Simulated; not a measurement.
# RhZn, r2SCAN +U: a self-consistent calculation at fixed positions

Program: an electronic-structure code (development build), plane waves with its own PAW datasets. The cell is a known structure type with other elements put in, at an estimated volume. It was generated, and needn't be a real material.

## Input

Lengths are in Å, energies in eV and positions fractional. Keys for the starting density, mixing and convergence are left out.

```yaml
crystal:
  lattice:
    - [3.000132, 0.0, 0.0]
    - [0.0, 3.000132, 0.0]
    - [0.0, 0.0, 3.000132]
  atoms:
    - { symbol: Rh, position: [0.5, 0.5, 0.5] }
    - { symbol: Zn, position: [0.0, 0.0, 0.0] }
kpoints:
  mp_grid: { grid: [6, 6, 6], shift: [0.0, 0.0, 0.0] }
magnetization:
  spin_polarized: false
scf:
  occupations: { method: fermi_dirac }
  lower_state_search: "off"
hamiltonian:
  pseudopotentials: { kind: paw }
  xc: r2scan
  hubbard:
    projectors: all-electron-ortho-atomic
    sites: [{ species: Zn, l: d, u_eff: 5.44 }]
basis:
  ecutwfc: 500
```

## Result

- Free energy: -9741.7440 eV per cell, -4870.8720 eV per atom (its zero depends on the PAW datasets)
- Energy extrapolated to zero smearing: -9741.7161 eV per cell
- Valence electrons: 29
- k-points at the start of the run: 20
- Spin: not polarised

Electrons near each atom are the smooth valence density's integral over a sphere (radii in Å: Rh 1.40, Zn 1.40). The spheres may overlap, only waves up to 11 Å⁻¹ are summed, and the values aren't ionic charges.

| Atom | Electrons |
|---|---|
| Rh 1 | 16.42 |
| Zn 2 | 11.69 |

Eigenvalues of the Hubbard occupation matrices (for one spin):

- Zn 2 3d: 1.00 1.00 1.00 1.00 1.00

Long-wave Fourier components of the smooth valence density, as its integral over the cell times exp(-iG·r), in electrons:

| h k l | d, Å | Re | Im |
|---|---|---|---|
| 0 0 1 | 3.000 | -2.27 | 0.00 |
| 0 1 0 | 3.000 | -2.27 | 0.00 |
| 1 0 0 | 3.000 | -2.27 | 0.00 |
| 0 1 1 | 2.121 | 14.0 | 0.00 |
| 0 1 -1 | 2.121 | 14.0 | 0.00 |
| 1 0 1 | 2.121 | 14.0 | 0.00 |
| 1 0 -1 | 2.121 | 14.0 | 0.00 |
| 1 1 0 | 2.121 | 14.0 | 0.00 |
| 1 -1 0 | 2.121 | 14.0 | 0.00 |
| 1 1 1 | 1.732 | 0.43 | 0.00 |
| 1 1 -1 | 1.732 | 0.43 | 0.00 |
| 1 -1 1 | 1.732 | 0.43 | 0.00 |
| 1 -1 -1 | 1.732 | 0.43 | 0.00 |
| 0 0 2 | 1.500 | 8.64 | 0.00 |

This state isn't known to be the ground state.
